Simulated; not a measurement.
# Y4Te4, a composed functional: a self-consistent calculation at fixed positions

Program: an electronic-structure code (development build), plane waves with its own PAW datasets. The cell is strained, with displaced atoms. It was generated, and needn't be a real material.

## Input

Lengths are in Å, energies in eV and positions fractional. Keys for the starting density, mixing and convergence are left out.

```yaml
crystal:
  lattice:
    - [-6.262646, -0.012046, 0.016481]
    - [-0.016481, -0.009764, 6.146295]
    - [3.15161, 6.176045, -3.091152]
  atoms:
    - { symbol: "Y", position: [0.001166, 0.011636, 0.002729] }
    - { symbol: "Y", position: [0.500296, 0.513268, 0.997985] }
    - { symbol: "Y", position: [0.746504, 0.25334, 0.495451] }
    - { symbol: "Y", position: [0.254407, 0.737347, 0.489732] }
    - { symbol: Te, position: [0.756473, 0.740026, 0.502122] }
    - { symbol: Te, position: [0.249194, 0.232679, 0.494829] }
    - { symbol: Te, position: [0.000258, 0.504021, 0.998404] }
    - { symbol: Te, position: [0.494549, 0.004363, 0.987906] }
kpoints:
  mp_grid: { grid: [2, 2, 2], shift: [0, 0, 0] }
magnetization:
  spin_polarized: false
scf:
  occupations: { method: methfessel_paxton, width: 0.0371 }
hamiltonian:
  pseudopotentials: { kind: paw }
  xc:
    exchange: hjs_pbesol
    correlation: pbesol
    exx: { coeff: 0.317, omega: 0.28 }
basis:
  ecutwfc: 420
```

## Result

The hybrid ran on the mesh above. Its free energy and density were then corrected to a 3×4×3 mesh, by adding the change that a PBEsol run showed between the two meshes.

- Free energy: -43015.7840 eV per cell, -5376.9730 eV per atom (its zero depends on the PAW datasets)
- Valence electrons: 108
- k-points at the start of the run: 8
- Spin: not polarised

Electrons near each atom are the smooth valence density's integral over a sphere (radii in Å: Y 1.40, Te 1.40). The spheres may overlap, only waves up to 11 Å⁻¹ are summed, and the values aren't ionic charges.

| Atom | Electrons |
|---|---|
| Y 1 | 8.80 |
| Y 2 | 8.79 |
| Y 3 | 8.79 |
| Y 4 | 8.80 |
| Te 5 | 14.28 |
| Te 6 | 14.28 |
| Te 7 | 14.28 |
| Te 8 | 14.27 |

Long-wave Fourier components of the smooth valence density, as its integral over the cell times exp(-iG·r), in electrons:

| h k l | d, Å | Re | Im |
|---|---|---|---|
| 0 0 1 | 6.165 | -0.01 | 0.06 |
| 1 0 -1 | 5.592 | 0.75 | 0.58 |
| 1 0 0 | 5.575 | 0.20 | -0.54 |
| 0 1 -1 | 5.508 | 0.51 | -0.59 |
| 0 1 0 | 5.494 | -0.23 | 0.09 |
| 1 1 -1 | 4.398 | -0.06 | 1.84 |
| 1 -1 0 | 4.375 | -0.10 | -2.01 |
| 1 1 -2 | 3.589 | -18.4 | -0.81 |
| 1 1 0 | 3.572 | -18.4 | -1.97 |
| 1 -1 -1 | 3.569 | -18.4 | 2.44 |
| 1 -1 1 | 3.567 | -18.3 | 1.26 |
| 1 0 -2 | 3.442 | -1.15 | 1.43 |
| 1 0 1 | 3.430 | -0.82 | -1.27 |
| 0 1 -2 | 3.421 | -0.77 | -0.99 |

This state isn't known to be the ground state.
